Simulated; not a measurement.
# SnICa2, PBE: a self-consistent calculation at fixed positions

Program: an electronic-structure code (development build), plane waves with its own PAW datasets. The cell is a known structure type with other elements put in, then strained and with its atoms displaced. It was generated, and needn't be a real material.

## Input

Lengths are in Å, energies in eV and positions fractional. Keys for the starting density, mixing and convergence are left out.

```yaml
crystal:
  lattice:
    - [2.33343, 3.983426, 0.031946]
    - [-2.246189, 3.933057, 0.008605]
    - [-2.235828, 1.333788, 7.470099]
  atoms:
    - { symbol: Sn, position: [0.499459, 0.000782, 0.497007] }
    - { symbol: I, position: [0.972202, 0.042082, 0.001428] }
    - { symbol: Ca, position: [0.266315, 0.516318, 0.712269] }
    - { symbol: Ca, position: [0.706563, 0.480402, 0.302268] }
kpoints:
  mp_grid: { grid: [5, 5, 3], shift: [0.0, 0.5, 0.5] }
magnetization:
  spin_polarized: false
scf:
  occupations: { method: fermi_dirac }
  lower_state_search: "off"
hamiltonian:
  pseudopotentials: { kind: paw }
  xc: pbe
basis:
  ecutwfc: 420
```

## Result

- Free energy: -17173.9622 eV per cell, -4293.4906 eV per atom (its zero depends on the PAW datasets)
- Energy extrapolated to zero smearing: -17173.9074 eV per cell
- Valence electrons: 51
- k-points at the start of the run: 38
- Spin: not polarised

Electrons near each atom are the smooth valence density's integral over a sphere (radii in Å: Sn 1.40, I 1.40, Ca 1.40). The spheres may overlap, only waves up to 11 Å⁻¹ are summed, and the values aren't ionic charges.

| Atom | Electrons |
|---|---|
| Sn 1 | 12.42 |
| I 2 | 15.13 |
| Ca 3 | 8.42 |
| Ca 4 | 8.46 |

Long-wave Fourier components of the smooth valence density, as its integral over the cell times exp(-iG·r), in electrons:

| h k l | d, Å | Re | Im |
|---|---|---|---|
| 0 0 1 | 7.474 | -2.30 | -0.16 |
| 1 0 0 | 3.949 | -0.45 | 1.92 |
| 1 1 0 | 3.890 | 6.20 | -0.70 |
| 0 1 1 | 3.865 | 4.07 | -3.52 |
| 1 0 -1 | 3.752 | 10.0 | 0.52 |
| 1 1 1 | 3.744 | 8.56 | -1.67 |
| 0 0 2 | 3.737 | 10.6 | 1.16 |
| 0 1 0 | 3.710 | 8.24 | -3.32 |
| 1 0 1 | 3.279 | 31.4 | 2.46 |
| 1 1 -1 | 3.217 | 29.0 | 0.33 |
| 0 1 2 | 3.210 | 29.4 | -3.54 |
| 1 1 2 | 2.982 | 4.93 | -1.37 |
| 1 0 -2 | 2.965 | 9.34 | 3.54 |
| 0 1 -1 | 2.959 | 5.97 | -2.12 |

This state isn't known to be the ground state.
